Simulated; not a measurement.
# Sb4V2O10, PBE: a self-consistent calculation at fixed positions

Program: an electronic-structure code (development build), plane waves with its own PAW datasets. The cell is strained, with displaced atoms. It was generated, and needn't be a real material.

## Input

Lengths are in Å, energies in eV and positions fractional. Keys for the starting density, mixing and convergence are left out.

```yaml
crystal:
  lattice:
    - [8.89791874, 2.33873693, -0.14412628]
    - [8.94792126, -2.52642896, -0.07434824]
    - [0.55629834, 0.07460644, -5.47581262]
  atoms:
    - { symbol: Sb, position: [0.86414019, 0.44773862, 0.85153533] }
    - { symbol: Sb, position: [0.53978227, 0.12659014, 0.65810051] }
    - { symbol: Sb, position: [0.11434697, 0.56206815, 0.15138602] }
    - { symbol: Sb, position: [0.44615563, 0.88076841, 0.35285589] }
    - { symbol: V, position: [0.37440934, 0.61969947, 0.75195437] }
    - { symbol: V, position: [0.60200107, 0.39091301, 0.2412502] }
    - { symbol: O, position: [0.0494611, 0.94570869, 0.73097955] }
    - { symbol: O, position: [0.95490693, 0.04309981, 0.24272948] }
    - { symbol: O, position: [0.52423667, 0.60392942, 0.9886756] }
    - { symbol: O, position: [0.40301251, 0.45346403, 0.52797845] }
    - { symbol: O, position: [0.40731401, 0.44549216, 0.025595] }
    - { symbol: O, position: [0.57357539, 0.56229051, 0.48765918] }
    - { symbol: O, position: [0.60447424, 0.80840873, 0.64386043] }
    - { symbol: O, position: [0.21155041, 0.37463346, 0.85258014] }
    - { symbol: O, position: [0.40255849, 0.18862015, 0.35792339] }
    - { symbol: O, position: [0.77702294, 0.63350476, 0.17024149] }
kpoints:
  mp_grid: { grid: [4, 4, 4], shift: [0.0, 0.0, 0.5] }
magnetization:
  spin_polarized: false
scf:
  occupations: { method: methfessel_paxton, width: 0.0147 }
  lower_state_search: "off"
hamiltonian:
  pseudopotentials: { kind: paw }
  xc: pbe
basis:
  ecutwfc: 420
```

## Result

- Free energy: -37436.9693 eV per cell, -2339.8106 eV per atom (its zero depends on the PAW datasets)
- Energy extrapolated to zero smearing: -37436.9693 eV per cell
- Valence electrons: 146
- k-points at the start of the run: 32
- Spin: not polarised

Electrons near each atom are the smooth valence density's integral over a sphere (radii in Å: Sb 1.40, V 1.40, O 0.95). The spheres may overlap, only waves up to 11 Å⁻¹ are summed, and the values aren't ionic charges.

| Atom | Electrons |
|---|---|
| Sb 1 | 13.03 |
| Sb 2 | 13.64 |
| Sb 3 | 13.34 |
| Sb 4 | 13.66 |
| V 5 | 14.27 |
| V 6 | 13.57 |
| O 7 | 5.71 |
| O 8 | 5.59 |
| O 9 | 5.78 |
| O 10 | 5.76 |
| O 11 | 5.87 |
| O 12 | 5.74 |
| O 13 | 5.74 |
| O 14 | 5.84 |
| O 15 | 5.75 |
| O 16 | 5.81 |

Long-wave Fourier components of the smooth valence density, as its integral over the cell times exp(-iG·r), in electrons:

| h k l | d, Å | Re | Im |
|---|---|---|---|
| 1 1 0 | 8.864 | 6.46 | 1.21 |
| 0 0 1 | 5.467 | -0.34 | -0.09 |
| 1 1 1 | 4.909 | 1.95 | 1.18 |
| 0 1 0 | 4.718 | -33.1 | 3.37 |
| 1 0 0 | 4.661 | -36.4 | -3.70 |
| 1 1 -1 | 4.433 | 1.86 | 0.43 |
| 2 2 0 | 4.432 | 9.89 | 0.16 |
| 1 2 0 | 3.800 | 8.01 | 0.54 |
| 2 1 0 | 3.712 | 15.1 | -1.80 |
| 1 0 1 | 3.653 | 26.6 | -0.62 |
| 2 2 1 | 3.652 | 0.72 | -1.38 |
| 0 1 1 | 3.575 | -24.4 | 0.39 |
| 0 1 -1 | 3.569 | -25.6 | -0.10 |
| 1 0 -1 | 3.450 | 20.6 | 0.21 |

This state isn't known to be the ground state.
